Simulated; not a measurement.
# Cr4, r2SCAN: a self-consistent calculation at fixed positions

Program: an electronic-structure code (development build), plane waves with its own PAW datasets. The cell is a known structure type with other elements put in, at an estimated volume. It was generated, and needn't be a real material.

## Input

Lengths are in Å, energies in eV and positions fractional. Keys for the starting density, mixing and convergence are left out.

```yaml
crystal:
  lattice:
    - [1.335367, 2.312922, 0.0]
    - [-1.335367, 2.312922, 0.0]
    - [0.0, 0.0, 8.648749]
  atoms:
    - { symbol: Cr, position: [0.0, 0.0, 0.0] }
    - { symbol: Cr, position: [0.0, 0.0, 0.5] }
    - { symbol: Cr, position: [0.33333, 0.33334, 0.75] }
    - { symbol: Cr, position: [0.66666, 0.66667, 0.25] }
kpoints:
  mp_grid: { grid: [8, 8, 2], shift: [0.0, 0.0, 0.5] }
magnetization:
  spin_polarized: false
scf:
  occupations: { method: gaussian, width: 0.0128 }
  lower_state_search: "off"
hamiltonian:
  pseudopotentials: { kind: paw }
  xc: r2scan
basis:
  ecutwfc: 500
```

## Result

- Free energy: -13527.1400 eV per cell, -3381.7850 eV per atom (its zero depends on the PAW datasets)
- Energy extrapolated to zero smearing: -13527.1394 eV per cell
- Valence electrons: 56
- k-points at the start of the run: 10
- Spin: not polarised

Electrons near each atom are the smooth valence density's integral over a sphere (radii in Å: Cr 1.40). The spheres may overlap, only waves up to 11 Å⁻¹ are summed, and the values aren't ionic charges.

| Atom | Electrons |
|---|---|
| Cr 1 | 13.54 |
| Cr 2 | 13.54 |
| Cr 3 | 13.54 |
| Cr 4 | 13.54 |

Long-wave Fourier components of the smooth valence density, as its integral over the cell times exp(-iG·r), in electrons:

| h k l | d, Å | Re | Im |
|---|---|---|---|
| 0 1 0 | 2.313 | 7.59 | 0.00 |
| 1 1 0 | 2.313 | 7.59 | 0.00 |
| 1 0 0 | 2.313 | 7.59 | 0.00 |
| 1 1 1 | 2.234 | -12.7 | 0.00 |
| 1 1 -1 | 2.234 | 12.7 | 0.00 |
| 0 1 1 | 2.234 | 12.7 | 0.00 |
| 0 1 -1 | 2.234 | -12.7 | 0.00 |
| 1 0 1 | 2.234 | 12.7 | 0.00 |
| 1 0 -1 | 2.234 | -12.7 | 0.00 |
| 0 0 4 | 2.162 | 28.3 | 0.00 |
| 1 1 2 | 2.039 | 20.0 | 0.00 |
| 1 1 -2 | 2.039 | 20.0 | 0.00 |
| 0 1 2 | 2.039 | 20.0 | 0.00 |
| 0 1 -2 | 2.039 | 20.0 | 0.00 |

This state isn't known to be the ground state.
